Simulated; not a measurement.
# IrCsO3, r2SCAN: a self-consistent calculation at fixed positions

Program: an electronic-structure code (development build), plane waves with its own PAW datasets. The cell is a known structure type with other elements put in, at an estimated volume. It was generated, and needn't be a real material.

## Input

Lengths are in Å, energies in eV and positions fractional. Keys for the starting density, mixing and convergence are left out.

```yaml
crystal:
  lattice:
    - [4.296414, 0.0, 0.0]
    - [0.0, 4.296414, 0.0]
    - [0.0, 0.0, 4.296414]
  atoms:
    - { symbol: Ir, position: [0.0, 0.0, 0.0] }
    - { symbol: Cs, position: [0.5, 0.5, 0.5] }
    - { symbol: O, position: [0.5, 0.0, 0.0] }
    - { symbol: O, position: [0.0, 0.5, 0.0] }
    - { symbol: O, position: [0.0, 0.0, 0.5] }
kpoints:
  mp_grid: { grid: [4, 4, 4], shift: [0.0, 0.0, 0.0] }
magnetization:
  spin_polarized: false
scf:
  occupations: { method: gaussian, width: 0.1292 }
  lower_state_search: "off"
hamiltonian:
  pseudopotentials: { kind: paw }
  xc: r2scan
basis:
  ecutwfc: 500
```

## Result

- Free energy: -19335.4559 eV per cell, -3867.0912 eV per atom (its zero depends on the PAW datasets)
- Energy extrapolated to zero smearing: -19335.4310 eV per cell
- Valence electrons: 44
- k-points at the start of the run: 10
- Spin: not polarised

Electrons near each atom are the smooth valence density's integral over a sphere (radii in Å: Ir 1.40, Cs 1.40, O 0.95). The spheres may overlap, only waves up to 11 Å⁻¹ are summed, and the values aren't ionic charges.

| Atom | Electrons |
|---|---|
| Ir 1 | 15.51 |
| Cs 2 | 6.73 |
| O 3 | 5.52 |
| O 4 | 5.52 |
| O 5 | 5.52 |

Long-wave Fourier components of the smooth valence density, as its integral over the cell times exp(-iG·r), in electrons:

| h k l | d, Å | Re | Im |
|---|---|---|---|
| 0 0 1 | 4.296 | 12.6 | 0.00 |
| 0 1 0 | 4.296 | 12.6 | 0.00 |
| 1 0 0 | 4.296 | 12.6 | 0.00 |
| 0 1 1 | 3.038 | 8.35 | 0.00 |
| 0 1 -1 | 3.038 | 8.35 | 0.00 |
| 1 0 1 | 3.038 | 8.35 | 0.00 |
| 1 0 -1 | 3.038 | 8.35 | 0.00 |
| 1 1 0 | 3.038 | 8.35 | 0.00 |
| 1 -1 0 | 3.038 | 8.35 | 0.00 |
| 1 1 1 | 2.481 | -5.32 | 0.00 |
| 1 1 -1 | 2.481 | -5.32 | 0.00 |
| 1 -1 1 | 2.481 | -5.32 | 0.00 |
| 1 -1 -1 | 2.481 | -5.32 | 0.00 |
| 0 0 2 | 2.148 | 17.1 | 0.00 |

This state isn't known to be the ground state.
